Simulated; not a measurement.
# Ba4Fe8O8, PBE +U: a self-consistent calculation at fixed positions

Program: an electronic-structure code (development build), plane waves with its own PAW datasets. The cell is a known structure type with other elements put in, at an estimated volume. It was generated, and needn't be a real material.

## Input

Lengths are in Å, energies in eV and positions fractional. Keys for the starting density, mixing and convergence are left out.

```yaml
crystal:
  lattice:
    - [5.67769765, 5.67769765, 0.0]
    - [8.51654648, 2.83884883, -4.99303991]
    - [2.83884883, 8.51654648, -4.99303991]
  atoms:
    - { symbol: Ba, position: [0.125, 0.0, 0.75], spin: 0.0 }
    - { symbol: Ba, position: [0.625, 0.5, 0.25], spin: 0.0 }
    - { symbol: Ba, position: [0.375, 0.5, 0.75], spin: 0.0 }
    - { symbol: Ba, position: [0.875, 0.0, 0.25], spin: 0.0 }
    - { symbol: Fe, position: [0.0, 0.5, 0.5], spin: 4.0 }
    - { symbol: Fe, position: [0.5, 0.0, 0.0], spin: 4.0 }
    - { symbol: Fe, position: [0.0, 0.0, 0.5], spin: 4.0 }
    - { symbol: Fe, position: [0.5, 0.5, 0.0], spin: 4.0 }
    - { symbol: Fe, position: [0.25, 0.25, 0.75], spin: 4.0 }
    - { symbol: Fe, position: [0.75, 0.75, 0.25], spin: 4.0 }
    - { symbol: Fe, position: [0.25, 0.25, 0.25], spin: 4.0 }
    - { symbol: Fe, position: [0.75, 0.75, 0.75], spin: 4.0 }
    - { symbol: O, position: [0.395, 0.74, 0.99], spin: 0.0 }
    - { symbol: O, position: [0.895, 0.24, 0.49], spin: 0.0 }
    - { symbol: O, position: [0.145, 0.24, 0.99], spin: 0.0 }
    - { symbol: O, position: [0.645, 0.74, 0.49], spin: 0.0 }
    - { symbol: O, position: [0.105, 0.76, 0.51], spin: 0.0 }
    - { symbol: O, position: [0.605, 0.26, 0.01], spin: 0.0 }
    - { symbol: O, position: [0.355, 0.26, 0.51], spin: 0.0 }
    - { symbol: O, position: [0.855, 0.76, 0.01], spin: 0.0 }
kpoints:
  mp_grid: { grid: [4, 3, 3], shift: [0.5, 0.0, 0.0] }
magnetization:
  spin_polarized: true
scf:
  occupations: { method: fermi_dirac, width: 0.0483 }
  lower_state_search: full
hamiltonian:
  pseudopotentials: { kind: paw }
  xc: pbe
  hubbard:
    projectors: all-electron-ortho-atomic
    sites: [{ species: Fe, l: d, u_eff: 3.4 }]
basis:
  ecutwfc: 420
```

## Result

- Free energy: -64174.3566 eV per cell, -3208.7178 eV per atom (its zero depends on the PAW datasets)
- Energy extrapolated to zero smearing: -64174.3545 eV per cell
- Valence electrons: 216
- k-points at the start of the run: 18 (the crystal's symmetry wasn't imposed)
- Spin: collinear

Electrons near each atom are the smooth valence density's integral over a sphere (radii in Å: Ba 1.40, Fe 1.40, O 0.95). The spheres may overlap, only waves up to 11 Å⁻¹ are summed, and the values aren't ionic charges. The spin moments are the program's own, from other spheres that don't overlap.

| Atom | Electrons | Spin moment, μB |
|---|---|---|
| Ba 1 | 7.44 | 0.00 |
| Ba 2 | 7.44 | 0.00 |
| Ba 3 | 7.44 | 0.00 |
| Ba 4 | 7.44 | 0.00 |
| Fe 5 | 16.03 | -2.59 |
| Fe 6 | 16.03 | -2.59 |
| Fe 7 | 16.05 | 2.51 |
| Fe 8 | 16.05 | 2.51 |
| Fe 9 | 16.03 | 2.59 |
| Fe 10 | 16.03 | 2.59 |
| Fe 11 | 16.04 | -2.51 |
| Fe 12 | 16.04 | -2.51 |
| O 13 | 5.76 | 0.00 |
| O 14 | 5.76 | 0.00 |
| O 15 | 5.76 | 0.00 |
| O 16 | 5.76 | 0.00 |
| O 17 | 5.76 | 0.00 |
| O 18 | 5.76 | 0.00 |
| O 19 | 5.76 | 0.00 |
| O 20 | 5.76 | 0.00 |

Long-wave Fourier components of the smooth valence density, as its integral over the cell times exp(-iG·r), in electrons:

| h k l | d, Å | Re | Im |
|---|---|---|---|
| 0 1 1 | 4.993 | -0.08 | 0.00 |
| 1 1 2 | 4.936 | 39.3 | 0.00 |
| 1 2 1 | 4.936 | -39.3 | 0.00 |
| 1 0 1 | 4.936 | -39.3 | 0.00 |
| 1 1 0 | 4.936 | -39.3 | 0.00 |
| 2 3 3 | 3.129 | 21.5 | 0.00 |
| 0 0 2 | 3.129 | 21.4 | 0.00 |
| 0 2 0 | 3.129 | -21.4 | 0.00 |
| 2 1 1 | 3.129 | -21.5 | 0.00 |
| 1 2 3 | 2.872 | -57.6 | 0.00 |
| 1 3 2 | 2.872 | -57.5 | 0.00 |
| 1 0 -1 | 2.872 | -57.5 | 0.00 |
| 1 -1 0 | 2.872 | 57.6 | 0.00 |
| 2 1 3 | 2.839 | -46.7 | 0.00 |

This state isn't known to be the ground state.
